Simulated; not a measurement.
# CsF8S2Au, a composed functional: a self-consistent calculation at fixed positions

Program: an electronic-structure code (development build), plane waves with its own PAW datasets. The cell is disordered. It was generated, and needn't be a real material.

## Input

Lengths are in Å, energies in eV and positions fractional. Keys for the starting density, mixing and convergence are left out.

```yaml
crystal:
  lattice:
    - [4.937101, 1.647924, -1.202688]
    - [-0.611381, 7.624039, -1.179541]
    - [-0.688659, 0.183749, 5.723647]
  atoms:
    - { symbol: Cs, position: [0.200753, 0.210799, 0.647171] }
    - { symbol: F, position: [0.891015, 0.083571, 0.987173] }
    - { symbol: F, position: [0.68626, 0.64424, 0.390175] }
    - { symbol: F, position: [0.229272, 0.760345, 0.193931] }
    - { symbol: F, position: [0.414304, 0.775595, 0.544533] }
    - { symbol: F, position: [0.246439, 0.631115, 0.691764] }
    - { symbol: F, position: [0.027774, 0.65914, 0.349008] }
    - { symbol: S, position: [0.891263, 0.799234, 0.82282] }
    - { symbol: S, position: [0.672623, 0.465787, 0.042725] }
    - { symbol: F, position: [0.555712, 0.289118, 0.267524] }
    - { symbol: F, position: [0.518478, 0.751971, 0.8978] }
    - { symbol: Au, position: [0.667321, 0.950885, 0.264192] }
kpoints:
  mp_grid: { grid: [4, 3, 4], shift: [0.0, 0.0, 0.5] }
magnetization:
  spin_polarized: false
scf:
  occupations: { method: fermi_dirac }
  lower_state_search: "off"
hamiltonian:
  pseudopotentials: { kind: paw }
  xc:
    exchange: { pbe: { weight: 1.0, kappa: 1.074, mu: 0.2733 } }
    correlation: pbe
basis:
  ecutwfc: 420
```

## Result

- Free energy: -27297.3269 eV per cell, -2274.7772 eV per atom (its zero depends on the PAW datasets)
- Energy extrapolated to zero smearing: -27297.1423 eV per cell
- Valence electrons: 96
- k-points at the start of the run: 24
- Spin: not polarised

Electrons near each atom are the smooth valence density's integral over a sphere (radii in Å: Cs 1.40, F 0.96, S 1.32, Au 1.40). The spheres may overlap, only waves up to 11 Å⁻¹ are summed, and the values aren't ionic charges.

| Atom | Electrons |
|---|---|
| Cs 1 | 6.68 |
| F 2 | 6.55 |
| F 3 | 6.49 |
| F 4 | 6.48 |
| F 5 | 6.50 |
| F 6 | 6.50 |
| F 7 | 6.49 |
| S 8 | 4.61 |
| S 9 | 4.63 |
| F 10 | 6.54 |
| F 11 | 6.53 |
| Au 12 | 17.42 |

Long-wave Fourier components of the smooth valence density, as its integral over the cell times exp(-iG·r), in electrons:

| h k l | d, Å | Re | Im |
|---|---|---|---|
| 0 1 0 | 7.459 | 8.24 | 28.0 |
| 0 0 1 | 5.455 | -2.96 | -18.2 |
| 1 0 0 | 4.901 | -12.7 | 10.1 |
| 1 1 0 | 4.650 | 2.08 | 7.46 |
| 0 1 -1 | 4.461 | 3.31 | 1.66 |
| 1 0 -1 | 4.375 | -16.9 | 1.03 |
| 0 1 1 | 4.348 | 8.82 | -14.2 |
| 1 1 -1 | 4.243 | -3.57 | -4.93 |
| 0 2 0 | 3.730 | -16.1 | -7.42 |
| 1 -1 0 | 3.702 | -5.29 | 15.7 |
| 1 -1 -1 | 3.432 | 10.1 | -5.18 |
| 1 2 0 | 3.394 | -2.34 | 5.70 |
| 1 2 -1 | 3.248 | 1.09 | -2.73 |
| 1 0 1 | 3.191 | 20.2 | 13.6 |

This state isn't known to be the ground state.
